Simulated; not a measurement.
# Ni2NbW, a composed functional: a self-consistent calculation at fixed positions

Program: an electronic-structure code (development build), plane waves with its own PAW datasets. The cell is a known structure type with other elements put in, then strained and with its atoms displaced. It was generated, and needn't be a real material.

## Input

Lengths are in Å, energies in eV and positions fractional. Keys for the starting density, mixing and convergence are left out.

```yaml
crystal:
  lattice:
    - [-0.034535, 2.866978, 2.894636]
    - [2.884946, -0.008672, 2.868774]
    - [2.91289, 2.869061, -0.036617]
  atoms:
    - { symbol: Ni, position: [0.309685, 0.165269, 0.345345] }
    - { symbol: Ni, position: [0.760258, 0.782273, 0.75129] }
    - { symbol: Nb, position: [0.02944, 0.954388, 0.096863] }
    - { symbol: W, position: [0.420799, 0.466264, 0.571279] }
kpoints:
  mp_grid: { grid: [5, 5, 5], shift: [0.5, 0.0, 0.0] }
magnetization:
  spin_polarized: false
scf:
  occupations: { method: fermi_dirac, width: 0.0238 }
  lower_state_search: "off"
hamiltonian:
  pseudopotentials: { kind: paw }
  xc:
    exchange: { pbe: { weight: 1.0, kappa: 0.999, mu: 0.1811 } }
    correlation: { pbe: { weight: 1.0, beta: 0.0732 } }
basis:
  ecutwfc: 420
```

## Result

- Free energy: -26500.6256 eV per cell, -6625.1564 eV per atom (its zero depends on the PAW datasets)
- Energy extrapolated to zero smearing: -26500.6210 eV per cell
- Valence electrons: 63
- k-points at the start of the run: 63
- Spin: not polarised

Electrons near each atom are the smooth valence density's integral over a sphere (radii in Å: Ni 1.38, Nb 1.40, W 1.40). The spheres may overlap, only waves up to 11 Å⁻¹ are summed, and the values aren't ionic charges.

| Atom | Electrons |
|---|---|
| Ni 1 | 18.80 |
| Ni 2 | 18.80 |
| Nb 3 | 12.13 |
| W 4 | 13.23 |

Long-wave Fourier components of the smooth valence density, as its integral over the cell times exp(-iG·r), in electrons:

| h k l | d, Å | Re | Im |
|---|---|---|---|
| 0 0 1 | 3.369 | -9.18 | 1.69 |
| 1 0 0 | 3.366 | -4.05 | -4.50 |
| 0 1 0 | 3.327 | 9.40 | 2.12 |
| 1 1 1 | 3.313 | 0.94 | -6.73 |
| 0 1 1 | 2.916 | -13.3 | -0.09 |
| 1 1 0 | 2.900 | -14.3 | 6.80 |
| 1 0 1 | 2.872 | -9.25 | 7.75 |
| 1 0 -1 | 2.078 | 27.3 | 6.82 |
| 1 -1 0 | 2.049 | 24.4 | -7.51 |
| 0 1 -1 | 2.044 | 20.5 | 13.0 |
| 1 1 2 | 2.044 | 21.2 | -16.3 |
| 2 1 1 | 2.037 | 23.0 | -10.9 |
| 1 2 1 | 2.034 | 27.2 | -2.93 |
| 1 -1 -1 | 1.766 | 4.78 | -1.95 |

This state isn't known to be the ground state.
